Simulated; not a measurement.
# GeGa2Ba2N2, PBE: a self-consistent calculation at fixed positions

Program: an electronic-structure code (development build), plane waves with its own PAW datasets. The system is an isolated atom, molecule or cluster in a periodic box.

## Input

Lengths are in Å, energies in eV and positions fractional. Keys for the starting density, mixing and convergence are left out.

```yaml
crystal:
  lattice:
    - [12.193738, 0.0, 0.0]
    - [0.0, 11.929386, 0.0]
    - [0.0, 0.0, 12.372908]
  atoms:
    - { symbol: Ge, position: [0.602318457, 0.464374299, 0.359464788] }
    - { symbol: Ga, position: [0.645759007, 0.395718452, 0.543621116] }
    - { symbol: Ga, position: [0.431713244, 0.557673433, 0.349111294] }
    - { symbol: Ba, position: [0.387560448, 0.36209086, 0.528158518] }
    - { symbol: Ba, position: [0.53152197, 0.63790914, 0.572319804] }
    - { symbol: "N", position: [0.354240993, 0.583274272, 0.47069541] }
    - { symbol: "N", position: [0.564634632, 0.417196094, 0.650888706] }
kpoints:
  mp_grid: { grid: [1, 1, 1], shift: [0.0, 0.0, 0.0] }
magnetization:
  spin_polarized: false
scf:
  occupations: { method: cold, width: 0.0506 }
  lower_state_search: "off"
hamiltonian:
  pseudopotentials: { kind: paw }
  xc: pbe
basis:
  ecutwfc: 420
```

## Result

- Free energy: -24523.7573 eV per cell, -3503.3939 eV per atom (its zero depends on the PAW datasets)
- Energy extrapolated to zero smearing: -24523.7573 eV per cell
- Valence electrons: 70
- k-points at the start of the run: 1
- Spin: not polarised

Electrons near each atom are the smooth valence density's integral over a sphere (radii in Å: Ge 1.40, Ga 1.40, Ba 1.40, N 1.02). The spheres may overlap, only waves up to 11 Å⁻¹ are summed, and the values aren't ionic charges.

| Atom | Electrons |
|---|---|
| Ge 1 | 12.80 |
| Ga 2 | 12.75 |
| Ga 3 | 12.44 |
| Ba 4 | 7.39 |
| Ba 5 | 7.40 |
| N 6 | 4.68 |
| N 7 | 4.78 |

Long-wave Fourier components of the smooth valence density, as its integral over the cell times exp(-iG·r), in electrons:

| h k l | d, Å | Re | Im |
|---|---|---|---|
| 0 0 1 | 12.373 | -53.1 | -8.91 |
| 1 0 0 | 12.194 | -53.6 | 7.06 |
| 0 1 0 | 11.929 | -56.0 | -6.26 |
| 1 0 1 | 8.685 | 37.1 | 2.60 |
| 1 0 -1 | 8.685 | 42.5 | -12.4 |
| 0 1 1 | 8.588 | 45.7 | 16.6 |
| 0 1 -1 | 8.588 | 37.3 | -4.76 |
| 1 1 0 | 8.527 | 50.5 | -4.06 |
| 1 -1 0 | 8.527 | 35.5 | -9.17 |
| 1 1 1 | 7.021 | -37.9 | -8.73 |
| 1 1 -1 | 7.021 | -35.5 | 12.9 |
| 1 -1 1 | 7.021 | -20.6 | 0.15 |
| 1 -1 -1 | 7.021 | -30.2 | 14.3 |
| 0 0 2 | 6.186 | 18.0 | 6.56 |

This state isn't known to be the ground state.
